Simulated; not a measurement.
# Cd2Sb2Dy, r2SCAN: a self-consistent calculation at fixed positions

Program: an electronic-structure code (development build), plane waves with its own PAW datasets. The cell is a known structure type with other elements put in, at an estimated volume. It was generated, and needn't be a real material.

## Input

Lengths are in Å, energies in eV and positions fractional. Keys for the starting density, mixing and convergence are left out.

```yaml
crystal:
  lattice:
    - [2.32403068, 4.02533629, 0.0]
    - [-2.32403068, 4.02533629, 0.0]
    - [0.0, 0.0, 7.59546502]
  atoms:
    - { symbol: Cd, position: [0.3333, 0.3334, 0.6297] }
    - { symbol: Cd, position: [0.6667, 0.6666, 0.3703] }
    - { symbol: Sb, position: [0.3333, 0.3334, 0.2387] }
    - { symbol: Sb, position: [0.6667, 0.6666, 0.7613] }
    - { symbol: Dy, position: [0.0, 0.0, 0.0] }
kpoints:
  mp_grid: { grid: [5, 5, 3], shift: [0.0, 0.0, 0.0] }
magnetization:
  spin_polarized: false
scf:
  occupations: { method: fermi_dirac }
  lower_state_search: standard
hamiltonian:
  pseudopotentials: { kind: paw }
  xc: r2scan
basis:
  ecutwfc: 500
```

## Result

- Free energy: -40150.8922 eV per cell, -8030.1784 eV per atom (its zero depends on the PAW datasets)
- Energy extrapolated to zero smearing: -40150.7056 eV per cell
- Valence electrons: 90
- k-points at the start of the run: 24
- Spin: not polarised

Electrons near each atom are the smooth valence density's integral over a sphere (radii in Å: Cd 1.40, Sb 1.40, Dy 1.40). The spheres may overlap, only waves up to 11 Å⁻¹ are summed, and the values aren't ionic charges.

| Atom | Electrons |
|---|---|
| Cd 1 | 18.73 |
| Cd 2 | 18.73 |
| Sb 3 | 13.26 |
| Sb 4 | 13.26 |
| Dy 5 | 17.79 |

Long-wave Fourier components of the smooth valence density, as its integral over the cell times exp(-iG·r), in electrons:

| h k l | d, Å | Re | Im |
|---|---|---|---|
| 0 0 1 | 7.596 | -5.35 | 0.00 |
| 0 1 0 | 4.025 | -11.8 | 0.00 |
| 1 0 0 | 4.025 | -11.7 | 0.00 |
| 1 1 0 | 4.025 | -11.7 | 0.00 |
| 0 0 2 | 3.798 | -8.25 | 0.00 |
| 0 1 1 | 3.557 | 24.7 | 0.00 |
| 0 1 -1 | 3.557 | 22.3 | 0.00 |
| 1 0 1 | 3.557 | 24.7 | 0.00 |
| 1 0 -1 | 3.557 | 22.3 | 0.00 |
| 1 1 1 | 3.557 | 22.3 | 0.00 |
| 1 1 -1 | 3.557 | 24.7 | 0.00 |
| 0 1 2 | 2.762 | -3.07 | 0.00 |
| 0 1 -2 | 2.762 | 44.9 | 0.00 |
| 1 0 2 | 2.762 | -3.09 | 0.00 |

This state isn't known to be the ground state.
